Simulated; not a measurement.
# Se4Cm2, PBE: a self-consistent calculation at fixed positions

Program: an electronic-structure code (development build), plane waves with its own PAW datasets. The cell is a crystal's, with a point defect. It was generated, and needn't be a real material.

## Input

Lengths are in Å, energies in eV and positions fractional. Keys for the starting density, mixing and convergence are left out.

```yaml
crystal:
  lattice:
    - [4.070877, -0.058266, 0.077191]
    - [-0.058266, 4.105193, -0.066047]
    - [0.157717, -0.134948, 8.039684]
  atoms:
    - { symbol: Se, position: [0.035146, 0.991782, 0.006975] }
    - { symbol: Se, position: [0.474525, 0.510271, 0.007908] }
    - { symbol: Cm, position: [0.506754, 0.996476, 0.642781] }
    - { symbol: Se, position: [0.025762, 0.497883, 0.368356] }
    - { symbol: Se, position: [0.492659, 0.000476, 0.270675] }
    - { symbol: Cm, position: [0.019868, 0.495705, 0.74702] }
kpoints:
  mp_grid: { grid: [5, 5, 3], shift: [0.0, 0.0, 0.5] }
magnetization:
  spin_polarized: false
scf:
  occupations: { method: fermi_dirac }
  lower_state_search: "off"
hamiltonian:
  pseudopotentials: { kind: paw }
  xc: pbe
basis:
  ecutwfc: 420
```

## Result

- Free energy: -54258.6399 eV per cell, -9043.1067 eV per atom (its zero depends on the PAW datasets)
- Energy extrapolated to zero smearing: -54258.2230 eV per cell
- Valence electrons: 100
- k-points at the start of the run: 38
- Spin: not polarised

Electrons near each atom are the smooth valence density's integral over a sphere (radii in Å: Se 1.40, Cm 1.40). The spheres may overlap, only waves up to 11 Å⁻¹ are summed, and the values aren't ionic charges.

| Atom | Electrons |
|---|---|
| Se 1 | 14.93 |
| Se 2 | 14.93 |
| Cm 3 | 15.66 |
| Se 4 | 14.76 |
| Se 5 | 14.80 |
| Cm 6 | 15.77 |

Long-wave Fourier components of the smooth valence density, as its integral over the cell times exp(-iG·r), in electrons:

| h k l | d, Å | Re | Im |
|---|---|---|---|
| 0 0 1 | 8.032 | 7.43 | 1.56 |
| 0 1 0 | 4.102 | -0.09 | 1.20 |
| 1 0 0 | 4.067 | -0.28 | -8.46 |
| 0 0 2 | 4.016 | -3.24 | 1.07 |
| 0 1 -1 | 3.702 | -0.34 | 6.96 |
| 1 0 1 | 3.685 | -0.81 | 2.30 |
| 0 1 1 | 3.607 | -0.24 | -4.16 |
| 1 0 -1 | 3.575 | 1.31 | -9.04 |
| 1 -1 0 | 2.929 | -19.1 | 2.84 |
| 0 1 -2 | 2.917 | -2.61 | 17.9 |
| 1 0 2 | 2.913 | 3.94 | 14.3 |
| 1 1 0 | 2.849 | -18.1 | 1.43 |
| 0 1 2 | 2.825 | -1.81 | -14.5 |
| 1 0 -2 | 2.805 | 0.48 | -18.2 |

This state isn't known to be the ground state.
